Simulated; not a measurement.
# B, PBE: a self-consistent calculation at fixed positions

Program: an electronic-structure code (development build), plane waves with its own PAW datasets. The system is an isolated atom, molecule or cluster in a periodic box.

## Input

Lengths are in Å, energies in eV and positions fractional. Keys for the starting density, mixing and convergence are left out.

```yaml
crystal:
  lattice:
    - [7.442309, 0.0, 0.0]
    - [0.0, 8.366183, 0.0]
    - [0.0, 0.0, 9.639619]
  atoms:
    - { symbol: B, position: [0.522661, 0.493816, 0.192244] }
kpoints:
  mp_grid: { grid: [1, 1, 1], shift: [0.0, 0.0, 0.0] }
magnetization:
  spin_polarized: false
scf:
  occupations: { method: fermi_dirac }
  lower_state_search: "off"
hamiltonian:
  pseudopotentials: { kind: paw }
  xc: pbe
basis:
  ecutwfc: 420
```

## Result

- Free energy: -149.4773 eV per cell, -149.4773 eV per atom (its zero depends on the PAW datasets)
- Energy extrapolated to zero smearing: -149.3422 eV per cell
- Valence electrons: 3
- k-points at the start of the run: 1
- Spin: not polarised

Electrons near each atom are the smooth valence density's integral over a sphere (radii in Å: B 1.15). The spheres may overlap, only waves up to 11 Å⁻¹ are summed, and the values aren't ionic charges.

| Atom | Electrons |
|---|---|
| B 1 | 1.88 |

Long-wave Fourier components of the smooth valence density, as its integral over the cell times exp(-iG·r), in electrons:

| h k l | d, Å | Re | Im |
|---|---|---|---|
| 0 0 1 | 9.640 | 0.96 | -2.52 |
| 0 1 0 | 8.366 | -2.61 | -0.10 |
| 1 0 0 | 7.442 | -2.51 | 0.36 |
| 0 1 1 | 6.318 | -0.93 | 2.18 |
| 0 1 -1 | 6.318 | -0.75 | -2.24 |
| 1 0 1 | 5.891 | -0.50 | 2.24 |
| 1 0 -1 | 5.891 | -1.11 | -2.01 |
| 1 1 0 | 5.561 | 2.21 | -0.23 |
| 1 -1 0 | 5.561 | 2.19 | -0.40 |
| 0 0 2 | 4.820 | -1.50 | -1.33 |
| 1 1 1 | 4.817 | 0.52 | -1.95 |
| 1 1 -1 | 4.817 | 0.91 | 1.80 |
| 1 -1 1 | 4.817 | 0.36 | -1.99 |
| 1 -1 -1 | 4.817 | 1.05 | 1.73 |

This state isn't known to be the ground state.
